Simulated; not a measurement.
# Al4Eu2N4, a composed functional: a self-consistent calculation at fixed positions

Program: an electronic-structure code (development build), plane waves with its own PAW datasets. The cell is a known structure type with other elements put in, at an estimated volume. It was generated, and needn't be a real material.

## Input

Lengths are in Å, energies in eV and positions fractional. Keys for the starting density, mixing and convergence are left out.

```yaml
crystal:
  lattice:
    - [-3.043829, 3.043829, 4.088849]
    - [3.043829, -3.043829, 4.088849]
    - [3.043829, 3.043829, -4.088849]
  atoms:
    - { symbol: Al, position: [0.872, 0.372, 0.244] }
    - { symbol: Al, position: [0.372, 0.128, 0.5] }
    - { symbol: Al, position: [0.128, 0.628, 0.756] }
    - { symbol: Al, position: [0.628, 0.872, 0.5] }
    - { symbol: Eu, position: [0.25, 0.25, 0.0] }
    - { symbol: Eu, position: [0.75, 0.75, 0.0] }
    - { symbol: "N", position: [0.333, 0.833, 0.166] }
    - { symbol: "N", position: [0.833, 0.667, 0.5] }
    - { symbol: "N", position: [0.667, 0.167, 0.834] }
    - { symbol: "N", position: [0.167, 0.333, 0.5] }
kpoints:
  mp_grid: { grid: [4, 4, 4], shift: [0.0, 0.0, 0.0] }
magnetization:
  spin_polarized: false
scf:
  occupations: { method: cold, width: 0.1513 }
  lower_state_search: "off"
hamiltonian:
  pseudopotentials: { kind: paw }
  xc: { exchange: { rpw86: 0.86, rpbe: 0.14 }, correlation: pbesol }
basis:
  ecutwfc: 420
```

## Result

- Free energy: -21411.6245 eV per cell, -2141.1625 eV per atom (its zero depends on the PAW datasets)
- Energy extrapolated to zero smearing: -21411.6272 eV per cell
- Valence electrons: 66
- k-points at the start of the run: 13
- Spin: not polarised

Electrons near each atom are the smooth valence density's integral over a sphere (radii in Å: Al 1.40, Eu 1.40, N 1.02). The spheres may overlap, only waves up to 11 Å⁻¹ are summed, and the values aren't ionic charges.

| Atom | Electrons |
|---|---|
| Al 1 | 3.79 |
| Al 2 | 3.79 |
| Al 3 | 3.79 |
| Al 4 | 3.79 |
| Eu 5 | 14.86 |
| Eu 6 | 14.86 |
| N 7 | 5.13 |
| N 8 | 5.13 |
| N 9 | 5.13 |
| N 10 | 5.13 |

Long-wave Fourier components of the smooth valence density, as its integral over the cell times exp(-iG·r), in electrons:

| h k l | d, Å | Re | Im |
|---|---|---|---|
| 0 0 1 | 4.305 | 18.0 | 0.00 |
| 1 -1 0 | 4.305 | 18.0 | 0.00 |
| 1 1 -1 | 4.089 | -3.03 | 0.00 |
| 1 -1 1 | 3.044 | 12.4 | 0.00 |
| 1 -1 -1 | 3.044 | 12.4 | 0.00 |
| 0 2 -1 | 2.965 | -23.5 | 0.00 |
| 1 1 0 | 2.965 | -23.5 | 0.00 |
| 1 1 -2 | 2.965 | -23.5 | 0.00 |
| 2 0 -1 | 2.965 | -23.5 | 0.00 |
| 0 1 1 | 2.583 | 8.68 | 0.00 |
| 0 1 -2 | 2.583 | -8.68 | 0.00 |
| 1 0 1 | 2.583 | -8.68 | 0.00 |
| 1 0 -2 | 2.583 | 8.68 | 0.00 |
| 1 -2 0 | 2.583 | -8.68 | 0.00 |

A later search on this cell and these settings reached a state 13 meV per atom lower, so the state above isn't the ground state.
